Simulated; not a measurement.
# Mn3HgNi, LDA: a self-consistent calculation at fixed positions

Program: an electronic-structure code (development build), plane waves with its own PAW datasets. The cell is a known structure type with other elements put in, then strained and with its atoms displaced. It was generated, and needn't be a real material.

## Input

Lengths are in Å, energies in eV and positions fractional. Keys for the starting density, mixing and convergence are left out.

```yaml
crystal:
  lattice:
    - [4.180854, 0.026518, 0.016622]
    - [0.026518, 4.161354, 0.002187]
    - [0.016622, 0.002187, 4.1831]
  atoms:
    - { symbol: Mn, position: [0.001136, 0.501362, 0.502675] }
    - { symbol: Mn, position: [0.511728, 0.986774, 0.501808] }
    - { symbol: Mn, position: [0.505396, 0.505361, 0.000443] }
    - { symbol: Hg, position: [0.999416, 0.998564, 0.005483] }
    - { symbol: Ni, position: [0.500197, 0.504123, 0.488274] }
kpoints:
  mp_grid: { grid: [4, 4, 4], shift: [0.5, 0.0, 0.0] }
magnetization:
  spin_polarized: true
  magnetic_field: 241.5
scf:
  occupations: { method: fermi_dirac }
hamiltonian:
  pseudopotentials: { kind: paw }
  xc: lda
basis:
  ecutwfc: 420
```

## Result

- Free energy: -30814.3088 eV per cell, -6162.8618 eV per atom (its zero depends on the PAW datasets)
- Energy extrapolated to zero smearing: -30814.2197 eV per cell
- Valence electrons: 83
- k-points at the start of the run: 32
- Spin: collinear
- Total spin moment of the cell: about 9.7 μB

Electrons near each atom are the smooth valence density's integral over a sphere (radii in Å: Mn 1.40, Hg 1.40, Ni 1.38). The spheres may overlap, only waves up to 11 Å⁻¹ are summed, and the values aren't ionic charges. The spin moments are the program's own, from other spheres that don't overlap.

| Atom | Electrons | Spin moment, μB |
|---|---|---|
| Mn 1 | 14.79 | 2.71 |
| Mn 2 | 14.85 | 2.61 |
| Mn 3 | 14.82 | 2.66 |
| Hg 4 | 18.63 | -0.01 |
| Ni 5 | 19.40 | 0.70 |

Long-wave Fourier components of the smooth valence density, as its integral over the cell times exp(-iG·r), in electrons:

| h k l | d, Å | Re | Im |
|---|---|---|---|
| 0 0 1 | 4.183 | -12.2 | -1.36 |
| 1 0 0 | 4.181 | -12.2 | 1.31 |
| 0 1 0 | 4.161 | -12.2 | 2.07 |
| 1 0 1 | 2.969 | 15.6 | 0.35 |
| 1 1 0 | 2.968 | 15.6 | -0.85 |
| 0 1 1 | 2.951 | 15.6 | -0.30 |
| 0 1 -1 | 2.949 | 15.5 | -1.39 |
| 1 0 -1 | 2.945 | 15.5 | -0.97 |
| 1 -1 0 | 2.931 | 15.6 | 1.86 |
| 1 1 1 | 2.428 | 24.8 | -1.71 |
| 1 1 -1 | 2.413 | 24.7 | 1.31 |
| 1 -1 1 | 2.406 | 24.5 | -3.24 |
| 1 -1 -1 | 2.395 | 24.4 | -0.23 |
| 0 0 2 | 2.091 | 42.4 | 0.53 |

This state isn't known to be the ground state.
